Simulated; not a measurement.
# Pt2Ag2As2B4, r2SCAN: a self-consistent calculation at fixed positions

Program: an electronic-structure code (development build), plane waves with its own PAW datasets. The cell is a known structure type with other elements put in, at an estimated volume. It was generated, and needn't be a real material.

## Input

Lengths are in Å, energies in eV and positions fractional. Keys for the starting density, mixing and convergence are left out.

```yaml
crystal:
  lattice:
    - [-5.306801, 0.0, 0.0]
    - [0.0, 0.0, 3.406074]
    - [0.0, 7.198459, 1.703037]
  atoms:
    - { symbol: Pt, position: [0.75, 0.873, 0.36] }
    - { symbol: Pt, position: [0.25, 0.233, 0.64] }
    - { symbol: Ag, position: [0.751, 0.598, 0.908] }
    - { symbol: Ag, position: [0.251, 0.506, 0.092] }
    - { symbol: As, position: [0.133, 0.822, 0.46] }
    - { symbol: As, position: [0.633, 0.282, 0.54] }
    - { symbol: B, position: [0.35, 0.634, 0.832] }
    - { symbol: B, position: [0.85, 0.466, 0.168] }
    - { symbol: B, position: [0.35, 0.934, 0.232] }
    - { symbol: B, position: [0.85, 0.166, 0.768] }
kpoints:
  mp_grid: { grid: [4, 5, 3], shift: [0.5, 0.0, 0.0] }
magnetization:
  spin_polarized: false
scf:
  occupations: { method: cold, width: 0.2194 }
  lower_state_search: "off"
hamiltonian:
  pseudopotentials: { kind: paw }
  xc: r2scan
basis:
  ecutwfc: 500
```

## Result

- Free energy: -50625.1839 eV per cell, -5062.5184 eV per atom (its zero depends on the PAW datasets)
- Energy extrapolated to zero smearing: -50625.1825 eV per cell
- Valence electrons: 116
- k-points at the start of the run: 30
- Spin: not polarised

Electrons near each atom are the smooth valence density's integral over a sphere (radii in Å: Pt 1.40, Ag 1.40, As 1.40, B 1.15). The spheres may overlap, only waves up to 11 Å⁻¹ are summed, and the values aren't ionic charges.

| Atom | Electrons |
|---|---|
| Pt 1 | 17.88 |
| Pt 2 | 17.88 |
| Ag 3 | 18.68 |
| Ag 4 | 18.68 |
| As 5 | 15.38 |
| As 6 | 15.37 |
| B 7 | 2.86 |
| B 8 | 2.86 |
| B 9 | 3.00 |
| B 10 | 3.00 |

Long-wave Fourier components of the smooth valence density, as its integral over the cell times exp(-iG·r), in electrons:

| h k l | d, Å | Re | Im |
|---|---|---|---|
| 0 0 1 | 7.199 | -15.1 | 0.00 |
| 1 0 1 | 4.271 | -0.23 | -3.58 |
| 1 0 -1 | 4.271 | 0.23 | 3.58 |
| 0 0 2 | 3.599 | 21.2 | 0.00 |
| 0 1 0 | 3.315 | -12.5 | 4.16 |
| 0 1 1 | 3.315 | -12.5 | 4.16 |
| 1 0 2 | 2.979 | -35.5 | 5.65 |
| 1 0 -2 | 2.979 | 35.5 | -5.65 |
| 1 1 0 | 2.811 | -4.67 | 13.6 |
| 1 1 1 | 2.811 | 4.67 | -13.6 |
| 1 -1 0 | 2.811 | 11.9 | -7.67 |
| 1 -1 -1 | 2.811 | -11.9 | 7.68 |
| 0 1 2 | 2.778 | -40.9 | 14.0 |
| 0 1 -1 | 2.778 | -40.8 | 14.0 |

This state isn't known to be the ground state.
